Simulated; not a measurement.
# CrCaF6, r2SCAN: a self-consistent calculation at fixed positions

Program: an electronic-structure code (development build), plane waves with its own PAW datasets. The cell is strained, with displaced atoms. It was generated, and needn't be a real material.

## Input

Lengths are in Å, energies in eV and positions fractional. Keys for the starting density, mixing and convergence are left out.

```yaml
crystal:
  lattice:
    - [2.704239, 4.678439, 0.002373]
    - [-2.713595, 4.683841, 0.007592]
    - [-0.001496, -3.115673, 4.782487]
  atoms:
    - { symbol: Cr, position: [0.005689, 0.993477, 0.957577] }
    - { symbol: Ca, position: [0.485607, 0.538769, 0.48262] }
    - { symbol: F, position: [0.211467, 0.59647, 0.753477] }
    - { symbol: F, position: [0.942067, 0.21939, 0.799276] }
    - { symbol: F, position: [0.627412, 0.955482, 0.786934] }
    - { symbol: F, position: [0.782292, 0.349954, 0.205487] }
    - { symbol: F, position: [0.115966, 0.7985, 0.273284] }
    - { symbol: F, position: [0.377069, 0.095267, 0.265221] }
kpoints:
  mp_grid: { grid: [4, 4, 4], shift: [0.5, 0.0, 0.5] }
magnetization:
  spin_polarized: true
scf:
  occupations: { method: fermi_dirac }
hamiltonian:
  pseudopotentials: { kind: paw }
  xc: r2scan
basis:
  ecutwfc: 500
```

## Result

- Free energy: -10070.1195 eV per cell, -1258.7649 eV per atom (its zero depends on the PAW datasets)
- Energy extrapolated to zero smearing: -10070.1123 eV per cell
- Valence electrons: 66
- k-points at the start of the run: 32
- Spin: collinear
- Total spin moment of the cell: about 2.0 μB

Electrons near each atom are the smooth valence density's integral over a sphere (radii in Å: Cr 1.40, Ca 1.40, F 0.96). The spheres may overlap, only waves up to 11 Å⁻¹ are summed, and the values aren't ionic charges. The spin moments are the program's own, from other spheres that don't overlap.

| Atom | Electrons | Spin moment, μB |
|---|---|---|
| Cr 1 | 14.34 | 1.54 |
| Ca 2 | 8.57 | 0.00 |
| F 3 | 6.68 | 0.00 |
| F 4 | 6.77 | 0.01 |
| F 5 | 6.71 | 0.01 |
| F 6 | 6.70 | -0.01 |
| F 7 | 6.73 | -0.02 |
| F 8 | 6.68 | 0.00 |

Long-wave Fourier components of the smooth valence density, as its integral over the cell times exp(-iG·r), in electrons:

| h k l | d, Å | Re | Im |
|---|---|---|---|
| 0 0 1 | 4.786 | 7.24 | 1.74 |
| 0 1 0 | 4.465 | 9.51 | -1.28 |
| 1 0 0 | 4.453 | 8.21 | -2.89 |
| 1 1 -1 | 4.448 | 10.7 | -0.15 |
| 1 1 0 | 3.925 | 20.4 | 0.24 |
| 1 0 -1 | 3.925 | 20.4 | -0.31 |
| 0 1 -1 | 3.923 | 18.1 | -6.30 |
| 0 1 1 | 2.855 | 12.0 | -2.30 |
| 1 0 1 | 2.849 | 12.0 | 7.98 |
| 1 1 -2 | 2.845 | 11.8 | -6.60 |
| 1 -1 0 | 2.709 | -1.76 | 2.15 |
| 1 2 -1 | 2.707 | -2.02 | -4.44 |
| 2 1 -1 | 2.702 | 0.81 | -2.92 |
| 1 1 1 | 2.450 | -1.25 | -1.90 |

This state isn't known to be the ground state.
